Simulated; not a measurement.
# Ni3Se4, PBE: a self-consistent calculation at fixed positions

Program: an electronic-structure code (development build), plane waves with its own PAW datasets. The cell matches entry 9009244 of the Crystallography Open Database, at 0.978 times its volume per atom.

## Input

Lengths are in Å, energies in eV and positions fractional. Keys for the starting density, mixing and convergence are left out.

```yaml
crystal:
  lattice:
    - [0.0, 3.606509, 0.0]
    - [-2.8957, -1.803255, 5.285367]
    - [6.030703, -1.803255, 0.0]
  atoms:
    - { symbol: Ni, position: [0.0, 0.0, 0.0] }
    - { symbol: Ni, position: [1.0, 0.25, 0.75] }
    - { symbol: Ni, position: [1.0, 0.75, 0.25] }
    - { symbol: Se, position: [0.33333, 0.458, 0.20866] }
    - { symbol: Se, position: [0.66667, 0.542, 0.79134] }
    - { symbol: Se, position: [0.33333, 0.958, 0.70866] }
    - { symbol: Se, position: [0.66667, 0.042, 0.29134] }
kpoints:
  mp_grid: { grid: [6, 4, 4], shift: [0.0, 0.5, 0.0] }
magnetization:
  spin_polarized: false
scf:
  occupations: { method: fermi_dirac }
  lower_state_search: "off"
hamiltonian:
  pseudopotentials: { kind: paw }
  xc: pbe
basis:
  ecutwfc: 420
```

## Result

- Free energy: -39397.2675 eV per cell, -5628.1811 eV per atom (its zero depends on the PAW datasets)
- Energy extrapolated to zero smearing: -39397.1943 eV per cell
- Valence electrons: 118
- k-points at the start of the run: 48
- Spin: not polarised

Electrons near each atom are the smooth valence density's integral over a sphere (radii in Å: Ni 1.38, Se 1.40). The spheres may overlap, only waves up to 11 Å⁻¹ are summed, and the values aren't ionic charges.

| Atom | Electrons |
|---|---|
| Ni 1 | 17.95 |
| Ni 2 | 17.86 |
| Ni 3 | 17.86 |
| Se 4 | 15.04 |
| Se 5 | 15.04 |
| Se 6 | 15.14 |
| Se 7 | 15.14 |

Long-wave Fourier components of the smooth valence density, as its integral over the cell times exp(-iG·r), in electrons:

| h k l | d, Å | Re | Im |
|---|---|---|---|
| 0 0 1 | 5.289 | 16.2 | 0.00 |
| 0 1 0 | 5.285 | 16.2 | 0.00 |
| 0 1 -1 | 5.187 | -16.0 | 0.00 |
| 1 0 -1 | 3.406 | 14.3 | 0.00 |
| 1 -1 0 | 3.406 | 14.3 | 0.00 |
| 1 0 0 | 3.110 | 19.3 | 0.00 |
| 1 -1 -1 | 3.110 | 19.3 | 0.00 |
| 0 1 1 | 3.073 | 19.3 | 0.00 |
| 0 1 -2 | 3.015 | 13.6 | 0.00 |
| 0 2 -1 | 3.013 | 13.6 | 0.00 |
| 1 0 -2 | 2.668 | 21.8 | 0.00 |
| 1 -1 1 | 2.668 | 21.8 | 0.00 |
| 1 1 -1 | 2.667 | -47.4 | 0.00 |
| 1 -2 0 | 2.667 | -47.5 | 0.00 |

This state isn't known to be the ground state.
